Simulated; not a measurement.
# YSr, a composed functional: a self-consistent calculation at fixed positions

Program: an electronic-structure code (development build), plane waves with its own PAW datasets. The cell is a known structure type with other elements put in, at an estimated volume. It was generated, and needn't be a real material.

## Input

Lengths are in Å, energies in eV and positions fractional. Keys for the starting density, mixing and convergence are left out.

```yaml
crystal:
  lattice:
    - [4.042632, 0.0, 0.0]
    - [0.0, 4.042632, 0.0]
    - [0.0, 0.0, 4.042632]
  atoms:
    - { symbol: "Y", position: [0.0, 0.0, 0.0] }
    - { symbol: Sr, position: [0.5, 0.5, 0.5] }
kpoints:
  mp_grid: { grid: [3, 3, 3], shift: [0, 0, 0] }
magnetization:
  spin_polarized: false
scf:
  occupations: { method: fermi_dirac }
hamiltonian:
  pseudopotentials: { kind: paw }
  xc:
    exchange: hjs_pbesol
    correlation: pbesol
    exx: { coeff: 0.167, omega: 0.213 }
basis:
  ecutwfc: 420
```

## Result

The hybrid ran on the mesh above. Its free energy and density were then corrected to a 5×5×5 mesh, by adding the change that a PBEsol run showed between the two meshes.

- Free energy: -7309.3262 eV per cell, -3654.6631 eV per atom (its zero depends on the PAW datasets)
- Valence electrons: 21
- k-points at the start of the run: 4
- Spin: not polarised

Electrons near each atom are the smooth valence density's integral over a sphere (radii in Å: Y 1.40, Sr 1.40). The spheres may overlap, only waves up to 11 Å⁻¹ are summed, and the values aren't ionic charges.

| Atom | Electrons |
|---|---|
| Y 1 | 8.83 |
| Sr 2 | 8.15 |

Long-wave Fourier components of the smooth valence density, as its integral over the cell times exp(-iG·r), in electrons:

| h k l | d, Å | Re | Im |
|---|---|---|---|
| 0 0 1 | 4.043 | 0.74 | 0.00 |
| 0 1 0 | 4.043 | 0.74 | 0.00 |
| 1 0 0 | 4.043 | 0.74 | 0.00 |
| 0 1 1 | 2.859 | 9.17 | 0.00 |
| 0 1 -1 | 2.859 | 9.17 | 0.00 |
| 1 0 1 | 2.859 | 9.17 | 0.00 |
| 1 0 -1 | 2.859 | 9.17 | 0.00 |
| 1 1 0 | 2.859 | 9.17 | 0.00 |
| 1 -1 0 | 2.859 | 9.17 | 0.00 |
| 1 1 1 | 2.334 | 0.48 | 0.00 |
| 1 1 -1 | 2.334 | 0.48 | 0.00 |
| 1 -1 1 | 2.334 | 0.48 | 0.00 |
| 1 -1 -1 | 2.334 | 0.48 | 0.00 |
| 0 0 2 | 2.021 | 5.51 | 0.00 |

This state isn't known to be the ground state.
